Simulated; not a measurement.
# TbAl2Ge2, a composed functional +U: a self-consistent calculation at fixed positions

Program: an electronic-structure code (development build), plane waves with its own PAW datasets. The cell is a slab in vacuum. It was generated, and needn't be a real material.

## Input

Lengths are in Å, energies in eV and positions fractional. Keys for the starting density, mixing and convergence are left out.

```yaml
crystal:
  lattice:
    - [4.227127, 0.0, 0.0]
    - [-1.931839, -7.90567, 0.0]
    - [0.0, 0.0, 13.681204]
  atoms:
    - { symbol: Tb, position: [0.340099, 0.829132, 0.187133] }
    - { symbol: Al, position: [0.729016, 0.592643, 0.009327] }
    - { symbol: Al, position: [0.529823, 0.226828, 0.117559] }
    - { symbol: Ge, position: [0.000947, 0.062894, 0.166938] }
    - { symbol: Ge, position: [0.704417, 0.537339, 0.204627] }
kpoints:
  mp_grid: { grid: [5, 3, 1], shift: [0.0, 0.0, 0.0] }
magnetization:
  spin_polarized: false
scf:
  occupations: { method: fermi_dirac }
hamiltonian:
  pseudopotentials: { kind: paw }
  xc: { exchange: b88, correlation: none }
  hubbard: { projectors: atomic, sites: [{ species: Tb, l: f, u_eff: 5.63 }] }
basis:
  ecutwfc: 420
```

## Result

- Free energy: -19442.8327 eV per cell, -3888.5665 eV per atom (its zero depends on the PAW datasets)
- Energy extrapolated to zero smearing: -19442.7343 eV per cell
- Valence electrons: 53
- k-points at the start of the run: 8
- Spin: not polarised

Electrons near each atom are the smooth valence density's integral over a sphere (radii in Å: Tb 1.40, Al 1.40, Ge 1.40). The spheres may overlap, only waves up to 11 Å⁻¹ are summed, and the values aren't ionic charges.

| Atom | Electrons |
|---|---|
| Tb 1 | 16.72 |
| Al 2 | 1.65 |
| Al 3 | 1.89 |
| Ge 4 | 13.02 |
| Ge 5 | 12.70 |

Eigenvalues of the Hubbard occupation matrices (for one spin):

- Tb 1 4f: 0.00 0.01 0.15 1.00 1.00 1.00 1.00

Long-wave Fourier components of the smooth valence density, as its integral over the cell times exp(-iG·r), in electrons:

| h k l | d, Å | Re | Im |
|---|---|---|---|
| 0 0 1 | 13.681 | 22.5 | -43.9 |
| 0 1 0 | 7.906 | 5.92 | 12.0 |
| 0 1 1 | 6.845 | 14.7 | -2.06 |
| 0 1 -1 | 6.845 | -6.67 | 9.43 |
| 0 0 2 | 6.841 | -26.8 | -32.4 |
| 0 1 2 | 5.173 | 3.45 | -17.5 |
| 0 1 -2 | 5.173 | -7.88 | -0.05 |
| 0 0 3 | 4.560 | -33.9 | 11.8 |
| 1 0 0 | 4.106 | -0.46 | 0.42 |
| 1 -1 0 | 4.059 | 2.78 | -6.42 |
| 0 2 0 | 3.953 | 9.78 | -2.88 |
| 0 1 3 | 3.950 | -16.2 | -12.2 |
| 0 1 -3 | 3.950 | -2.25 | -3.35 |
| 1 0 1 | 3.933 | 0.73 | 0.45 |

This state isn't known to be the ground state.
